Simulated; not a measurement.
# Na16Sb16, a composed functional: a self-consistent calculation at fixed positions

Program: an electronic-structure code (development build), plane waves with its own PAW datasets. The cell is a slab in vacuum. It was generated, and needn't be a real material.

## Input

Lengths are in Å, energies in eV and positions fractional. Keys for the starting density, mixing and convergence are left out.

```yaml
crystal:
  lattice:
    - [5.89688, 0.0, 0.0]
    - [1.043279, 6.130048, 0.0]
    - [0.0, 0.0, 38.95162548]
  atoms:
    - { symbol: Na, position: [0.630058, 0.019217, 0.29607122] }
    - { symbol: Na, position: [0.664086, 0.949826, 0.42995564] }
    - { symbol: Na, position: [0.616906, 0.953026, 0.59588881] }
    - { symbol: Na, position: [0.570035, 0.025835, 0.75140888] }
    - { symbol: Na, position: [0.305785, 0.079563, 0.22165541] }
    - { symbol: Na, position: [0.326651, 0.984784, 0.36614675] }
    - { symbol: Na, position: [0.301277, 0.994185, 0.52185383] }
    - { symbol: Na, position: [0.362207, 0.042785, 0.67525969] }
    - { symbol: Na, position: [0.011011, 0.692886, 0.22596154] }
    - { symbol: Na, position: [0.959838, 0.622264, 0.36648318] }
    - { symbol: Na, position: [0.982183, 0.696432, 0.5202306] }
    - { symbol: Na, position: [0.955035, 0.728158, 0.66020832] }
    - { symbol: Na, position: [0.086963, 0.313715, 0.29631543] }
    - { symbol: Na, position: [0.970926, 0.320177, 0.42810442] }
    - { symbol: Na, position: [0.015157, 0.323964, 0.59401197] }
    - { symbol: Na, position: [0.992945, 0.363912, 0.7395459] }
    - { symbol: Sb, position: [0.509147, 0.58058, 0.33108977] }
    - { symbol: Sb, position: [0.438249, 0.503461, 0.47905641] }
    - { symbol: Sb, position: [0.510065, 0.491543, 0.64033336] }
    - { symbol: Sb, position: [0.442418, 0.498203, 0.78178061] }
    - { symbol: Sb, position: [0.538418, 0.51281, 0.25100931] }
    - { symbol: Sb, position: [0.480849, 0.515977, 0.40671639] }
    - { symbol: Sb, position: [0.517679, 0.475805, 0.55708243] }
    - { symbol: Sb, position: [0.437429, 0.530191, 0.70217405] }
    - { symbol: Sb, position: [0.188958, 0.793705, 0.28994462] }
    - { symbol: Sb, position: [0.154759, 0.836105, 0.45268768] }
    - { symbol: Sb, position: [0.161557, 0.728067, 0.58577372] }
    - { symbol: Sb, position: [0.187228, 0.76704, 0.74662202] }
    - { symbol: Sb, position: [0.757844, 0.1684, 0.21821939] }
    - { symbol: Sb, position: [0.752794, 0.221512, 0.37413738] }
    - { symbol: Sb, position: [0.752955, 0.191774, 0.51837853] }
    - { symbol: Sb, position: [0.789927, 0.170668, 0.66924324] }
kpoints:
  mp_grid: { grid: [3, 3, 1], shift: [0.0, 0.0, 0.0] }
magnetization:
  spin_polarized: false
scf:
  occupations: { method: cold, width: 0.0178 }
  lower_state_search: "off"
hamiltonian:
  pseudopotentials: { kind: paw }
  xc:
    exchange: { pbe: { weight: 1.0, kappa: 0.865, mu: 0.2123 } }
    correlation: pbe
efield:
  axis: 3
  dipole_correction: true
basis:
  ecutwfc: 420
```

## Result

- Free energy: -127440.2224 eV per cell, -3982.5070 eV per atom (its zero depends on the PAW datasets)
- Energy extrapolated to zero smearing: -127440.2220 eV per cell
- Valence electrons: 384
- k-points at the start of the run: 5
- Spin: not polarised

Electrons near each atom are the smooth valence density's integral over a sphere (radii in Å: Na 1.40, Sb 1.40). The spheres may overlap, only waves up to 11 Å⁻¹ are summed, and the values aren't ionic charges.

| Atom | Electrons |
|---|---|
| Na 1 | 8.26 |
| Na 2 | 8.34 |
| Na 3 | 8.24 |
| Na 4 | 8.23 |
| Na 5 | 8.30 |
| Na 6 | 8.30 |
| Na 7 | 8.31 |
| Na 8 | 8.33 |
| Na 9 | 8.29 |
| Na 10 | 8.29 |
| Na 11 | 8.37 |
| Na 12 | 8.32 |
| Na 13 | 8.24 |
| Na 14 | 8.40 |
| Na 15 | 8.29 |
| Na 16 | 8.25 |
| Sb 17 | 13.22 |
| Sb 18 | 13.20 |
| Sb 19 | 13.34 |
| Sb 20 | 13.20 |
| Sb 21 | 13.14 |
| Sb 22 | 13.30 |
| Sb 23 | 13.28 |
| Sb 24 | 13.41 |
| Sb 25 | 13.25 |
| Sb 26 | 13.21 |
| Sb 27 | 13.24 |
| Sb 28 | 13.37 |
| Sb 29 | 13.17 |
| Sb 30 | 13.34 |
| Sb 31 | 13.20 |
| Sb 32 | 13.28 |

Long-wave Fourier components of the smooth valence density, as its integral over the cell times exp(-iG·r), in electrons:

| h k l | d, Å | Re | Im |
|---|---|---|---|
| 0 0 1 | 38.952 | -193 | -9.30 |
| 0 0 2 | 19.476 | -61.2 | -3.59 |
| 0 0 3 | 12.984 | 40.4 | 5.08 |
| 0 0 4 | 9.738 | 46.3 | 9.54 |
| 0 0 5 | 7.790 | 4.26 | -1.35 |
| 0 0 6 | 6.492 | -34.7 | -17.7 |
| 0 1 0 | 6.130 | -37.3 | 8.72 |
| 0 1 1 | 6.056 | 15.2 | -22.6 |
| 0 1 -1 | 6.056 | 23.5 | 7.49 |
| 0 1 2 | 5.847 | -0.10 | -4.27 |
| 0 1 -2 | 5.847 | 12.7 | 5.19 |
| 1 0 0 | 5.813 | -45.4 | -9.15 |
| 1 0 1 | 5.750 | 32.2 | -8.09 |
| 1 0 -1 | 5.750 | 4.36 | 8.50 |

This state isn't known to be the ground state.
